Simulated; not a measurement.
# Tb2As4Cu2, PBE: a self-consistent calculation at fixed positions

Program: an electronic-structure code (development build), plane waves with its own PAW datasets. The cell is strained, with displaced atoms. It was generated, and needn't be a real material.

## Input

Lengths are in Å, energies in eV and positions fractional. Keys for the starting density, mixing and convergence are left out.

```yaml
crystal:
  lattice:
    - [3.909371, 0.010571, -0.019758]
    - [0.010571, 3.804154, -0.014166]
    - [-0.050146, -0.035954, 9.775751]
  atoms:
    - { symbol: Tb, position: [0.236982, 0.2655, 0.246051], spin: 6.0 }
    - { symbol: Tb, position: [0.746237, 0.693267, 0.789398], spin: 6.0 }
    - { symbol: As, position: [0.757801, 0.197637, 0.007317] }
    - { symbol: As, position: [0.247252, 0.837071, 0.016112] }
    - { symbol: As, position: [0.75215, 0.735938, 0.385832] }
    - { symbol: As, position: [0.278227, 0.225424, 0.630243] }
    - { symbol: Cu, position: [0.806616, 0.269859, 0.488707], spin: 1.0 }
    - { symbol: Cu, position: [0.191297, 0.816894, 0.483567], spin: 1.0 }
kpoints:
  mp_grid: { grid: [5, 5, 2], shift: [0.0, 0.0, 0.0] }
magnetization:
  spin_polarized: true
scf:
  occupations: { method: fermi_dirac }
hamiltonian:
  pseudopotentials: { kind: paw }
  xc: pbe
basis:
  ecutwfc: 420
```

## Result

- Free energy: -52565.0518 eV per cell, -6570.6315 eV per atom (its zero depends on the PAW datasets)
- Energy extrapolated to zero smearing: -52564.8462 eV per cell
- Valence electrons: 136
- k-points at the start of the run: 26
- Spin: collinear
- Total spin moment of the cell: about 11.5 μB

Electrons near each atom are the smooth valence density's integral over a sphere (radii in Å: Tb 1.40, As 1.40, Cu 1.40). The spheres may overlap, only waves up to 11 Å⁻¹ are summed, and the values aren't ionic charges. The spin moments are the program's own, from other spheres that don't overlap.

| Atom | Electrons | Spin moment, μB |
|---|---|---|
| Tb 1 | 16.86 | 5.78 |
| Tb 2 | 16.81 | 5.77 |
| As 3 | 14.35 | -0.02 |
| As 4 | 14.33 | -0.03 |
| As 5 | 15.17 | -0.01 |
| As 6 | 14.49 | -0.01 |
| Cu 7 | 19.53 | 0.00 |
| Cu 8 | 19.68 | 0.00 |

Long-wave Fourier components of the smooth valence density, as its integral over the cell times exp(-iG·r), in electrons:

| h k l | d, Å | Re | Im |
|---|---|---|---|
| 0 0 1 | 9.775 | -24.0 | -4.82 |
| 0 0 2 | 4.888 | 30.7 | 8.59 |
| 1 0 0 | 3.909 | 11.1 | 0.28 |
| 0 1 0 | 3.804 | 8.92 | -3.03 |
| 1 0 -1 | 3.643 | 2.22 | 5.91 |
| 1 0 1 | 3.617 | -20.5 | -2.05 |
| 0 1 -1 | 3.554 | 11.8 | 4.56 |
| 0 1 1 | 3.536 | -5.03 | -0.44 |
| 0 0 3 | 3.258 | -3.75 | -11.3 |
| 1 0 -2 | 3.068 | 37.1 | 0.30 |
| 1 0 2 | 3.038 | -16.1 | 7.30 |
| 0 1 -2 | 3.013 | 42.4 | 6.31 |
| 0 1 2 | 2.991 | -8.62 | -3.05 |
| 1 1 0 | 2.734 | 4.05 | -13.7 |

This state isn't known to be the ground state. An open f shell has many self-consistent states, and a run often ends in a higher one.
